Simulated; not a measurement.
# SiCaO4Li2, a composed functional: a self-consistent calculation at fixed positions

Program: an electronic-structure code (development build), plane waves with its own PAW datasets. The cell is strained, with displaced atoms. It was generated, and needn't be a real material.

## Input

Lengths are in Å, energies in eV and positions fractional. Keys for the starting density, mixing and convergence are left out.

```yaml
crystal:
  lattice:
    - [-2.477998, 2.479931, 3.184591]
    - [2.47108, -2.478518, 3.178107]
    - [2.489482, 2.490001, -3.18349]
  atoms:
    - { symbol: Si, position: [0.001032, 0.006646, 0.009062] }
    - { symbol: Ca, position: [0.49935, 0.500035, 0.999435] }
    - { symbol: O, position: [0.325856, 0.326501, 0.369837] }
    - { symbol: O, position: [0.667451, 0.044281, 0.991235] }
    - { symbol: O, position: [0.960268, 0.959712, 0.63219] }
    - { symbol: O, position: [0.044544, 0.667991, 0.003306] }
    - { symbol: Li, position: [0.751463, 0.243432, 0.493429] }
    - { symbol: Li, position: [0.249319, 0.745377, 0.49662] }
kpoints:
  mp_grid: { grid: [5, 5, 5], shift: [0.5, 0.5, 0.5] }
magnetization:
  spin_polarized: false
scf:
  occupations: { method: fermi_dirac }
  lower_state_search: "off"
hamiltonian:
  pseudopotentials: { kind: paw }
  xc: { exchange: r2scan, correlation: pbe }
basis:
  ecutwfc: 500
```

## Result

- Free energy: -5158.4353 eV per cell, -644.8044 eV per atom (its zero depends on the PAW datasets)
- Energy extrapolated to zero smearing: -5158.4353 eV per cell
- Valence electrons: 44
- k-points at the start of the run: 63
- Spin: not polarised

Electrons near each atom are the smooth valence density's integral over a sphere (radii in Å: Si 1.40, Ca 1.40, O 0.95, Li 1.40). The spheres may overlap, only waves up to 11 Å⁻¹ are summed, and the values aren't ionic charges.

| Atom | Electrons |
|---|---|
| Si 1 | 8.08 |
| Ca 2 | 8.51 |
| O 3 | 5.97 |
| O 4 | 5.96 |
| O 5 | 5.93 |
| O 6 | 5.92 |
| Li 7 | 3.86 |
| Li 8 | 4.00 |

Long-wave Fourier components of the smooth valence density, as the integral over the cell of the density times exp(-iG·r), in electrons:

| h k l | d, Å | Re | Im |
|---|---|---|---|
| 1 0 0 | 3.917 | 0.03 | -0.30 |
| 1 0 -1 | 3.916 | 0.10 | 0.23 |
| 0 1 -1 | 3.916 | -0.25 | -0.39 |
| 0 1 0 | 3.908 | 0.01 | -0.27 |
| 0 0 1 | 3.519 | 6.86 | 0.04 |
| 1 -1 0 | 3.503 | 6.49 | 0.22 |
| 1 1 -1 | 3.181 | -1.17 | -0.01 |
| 1 -1 1 | 2.485 | -2.71 | -0.07 |
| 1 -1 -1 | 2.480 | -2.34 | -0.12 |
| 1 1 -2 | 2.361 | 7.79 | 12.5 |
| 1 1 0 | 2.358 | 7.52 | 12.5 |
| 2 0 -1 | 2.357 | 7.66 | -12.6 |
| 0 2 -1 | 2.353 | 7.73 | -12.8 |
| 0 1 -2 | 2.101 | -6.40 | 6.47 |

This state isn't known to be the ground state.
